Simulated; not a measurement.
# CeCd, r2SCAN: a self-consistent calculation at fixed positions

Program: an electronic-structure code (development build), plane waves with its own PAW datasets. The cell is a known structure type with other elements put in, at an estimated volume. It was generated, and needn't be a real material.

## Input

Lengths are in Å, energies in eV and positions fractional. Keys for the starting density, mixing and convergence are left out.

```yaml
crystal:
  lattice:
    - [0.0, 3.145258, 3.145258]
    - [3.145258, 0.0, 3.145258]
    - [3.145258, 3.145258, 0.0]
  atoms:
    - { symbol: Ce, position: [0.0, 0.0, 0.0] }
    - { symbol: Cd, position: [0.5, 0.5, 0.5] }
kpoints:
  mp_grid: { grid: [5, 5, 5], shift: [0.0, 0.0, 0.0] }
magnetization:
  spin_polarized: false
scf:
  occupations: { method: fermi_dirac }
  lower_state_search: standard
hamiltonian:
  pseudopotentials: { kind: paw }
  xc: r2scan
basis:
  ecutwfc: 500
```

## Result

- Free energy: -14857.2833 eV per cell, -7428.6417 eV per atom (its zero depends on the PAW datasets)
- Energy extrapolated to zero smearing: -14857.1133 eV per cell
- Valence electrons: 32
- k-points at the start of the run: 10
- Spin: not polarised

Electrons near each atom are the smooth valence density's integral over a sphere (radii in Å: Ce 1.40, Cd 1.40). The spheres may overlap, only waves up to 11 Å⁻¹ are summed, and the values aren't ionic charges.

| Atom | Electrons |
|---|---|
| Ce 1 | 9.22 |
| Cd 2 | 18.89 |

Long-wave Fourier components of the smooth valence density, as its integral over the cell times exp(-iG·r), in electrons:

| h k l | d, Å | Re | Im |
|---|---|---|---|
| 0 0 1 | 3.632 | -9.14 | 0.00 |
| 0 1 0 | 3.632 | -9.14 | 0.00 |
| 1 0 0 | 3.632 | -9.14 | 0.00 |
| 1 1 1 | 3.632 | -9.14 | 0.00 |
| 0 1 1 | 3.145 | 18.6 | 0.00 |
| 1 0 1 | 3.145 | 18.6 | 0.00 |
| 1 1 0 | 3.145 | 18.6 | 0.00 |
| 0 1 -1 | 2.224 | 12.7 | 0.00 |
| 1 0 -1 | 2.224 | 12.7 | 0.00 |
| 1 1 2 | 2.224 | 12.7 | 0.00 |
| 1 2 1 | 2.224 | 12.7 | 0.00 |
| 1 -1 0 | 2.224 | 12.7 | 0.00 |
| 2 1 1 | 2.224 | 12.7 | 0.00 |
| 0 1 2 | 1.897 | -7.38 | 0.00 |

This state isn't known to be the ground state.
